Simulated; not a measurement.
# Li4Co2Sn2S8, PBE +U: a self-consistent calculation at fixed positions

Program: an electronic-structure code (development build), plane waves with its own PAW datasets. The cell is strained, with displaced atoms. It was generated, and needn't be a real material.

## Input

Lengths are in Å, energies in eV and positions fractional. Keys for the starting density, mixing and convergence are left out.

```yaml
crystal:
  lattice:
    - [6.4957, 0.050309, 0.070331]
    - [0.053284, 6.716065, 0.032686]
    - [0.08974, 0.038644, 7.955571]
  atoms:
    - { symbol: Li, position: [0.324281, 0.161041, 0.464398] }
    - { symbol: Li, position: [0.776655, 0.827877, 0.954293] }
    - { symbol: Li, position: [0.309396, 0.608744, 0.195488] }
    - { symbol: Li, position: [0.824772, 0.345048, 0.724625] }
    - { symbol: Co, position: [0.782669, 0.357264, 0.212554], spin: 3.0 }
    - { symbol: Co, position: [0.301603, 0.663214, 0.721356], spin: -3.0 }
    - { symbol: Sn, position: [0.32346, 0.205311, 0.955874] }
    - { symbol: Sn, position: [0.795038, 0.803242, 0.442041] }
    - { symbol: S, position: [0.420713, 0.343618, 0.176614] }
    - { symbol: S, position: [0.94462, 0.685451, 0.707712] }
    - { symbol: S, position: [0.93497, 0.170636, 0.979044] }
    - { symbol: S, position: [0.449501, 0.831386, 0.438545] }
    - { symbol: S, position: [0.416996, 0.827579, 0.950101] }
    - { symbol: S, position: [0.925547, 0.133572, 0.429428] }
    - { symbol: S, position: [0.466366, 0.377803, 0.696197] }
    - { symbol: S, position: [0.961769, 0.66098, 0.212731] }
kpoints:
  mp_grid: { grid: [3, 3, 3], shift: [0.5, 0.0, 0.5] }
magnetization:
  spin_polarized: true
scf:
  occupations: { method: fermi_dirac }
  lower_state_search: "off"
hamiltonian:
  pseudopotentials: { kind: paw }
  xc: pbe
  hubbard:
    projectors: all-electron-ortho-atomic
    sites: [{ species: Co, l: d, u_eff: 6.93 }]
basis:
  ecutwfc: 420
```

## Result

- Free energy: -30341.3332 eV per cell, -1896.3333 eV per atom (its zero depends on the PAW datasets)
- Energy extrapolated to zero smearing: -30341.3331 eV per cell
- Valence electrons: 122
- k-points at the start of the run: 14
- Spin: collinear
- Total spin moment of the cell: about 0.0 μB

Electrons near each atom are the smooth valence density's integral over a sphere (radii in Å: Li 1.40, Co 1.39, Sn 1.40, S 1.32). The spheres may overlap, only waves up to 11 Å⁻¹ are summed, and the values aren't ionic charges. The spin moments are the program's own, from other spheres that don't overlap.

| Atom | Electrons | Spin moment, μB |
|---|---|---|
| Li 1 | 2.66 | 0.00 |
| Li 2 | 2.80 | 0.00 |
| Li 3 | 3.47 | 0.00 |
| Li 4 | 2.81 | 0.00 |
| Co 5 | 16.10 | 2.64 |
| Co 6 | 16.32 | -2.54 |
| Sn 7 | 12.45 | 0.00 |
| Sn 8 | 12.53 | 0.00 |
| S 9 | 5.73 | 0.00 |
| S 10 | 5.40 | -0.01 |
| S 11 | 5.32 | 0.03 |
| S 12 | 5.44 | -0.02 |
| S 13 | 5.36 | -0.02 |
| S 14 | 5.37 | 0.02 |
| S 15 | 5.42 | -0.02 |
| S 16 | 5.46 | 0.01 |

Long-wave Fourier components of the smooth valence density, as its integral over the cell times exp(-iG·r), in electrons:

| h k l | d, Å | Re | Im |
|---|---|---|---|
| 0 0 1 | 7.954 | 2.69 | -2.30 |
| 0 1 0 | 6.715 | -11.8 | 2.55 |
| 1 0 0 | 6.494 | -3.87 | 1.10 |
| 0 1 1 | 5.155 | -18.9 | -22.0 |
| 0 1 -1 | 5.107 | 13.7 | -21.8 |
| 1 0 1 | 5.085 | 23.7 | -21.5 |
| 1 0 -1 | 4.977 | -33.1 | -2.53 |
| 1 1 0 | 4.705 | 6.94 | 1.55 |
| 1 -1 0 | 4.632 | -3.03 | -0.28 |
| 1 1 1 | 4.090 | -10.9 | -0.19 |
| 1 -1 1 | 4.019 | -14.3 | -5.96 |
| 1 1 -1 | 4.010 | 8.57 | -10.7 |
| 1 -1 -1 | 3.987 | 7.83 | -8.39 |
| 0 0 2 | 3.977 | -9.94 | 0.27 |

This state isn't known to be the ground state.
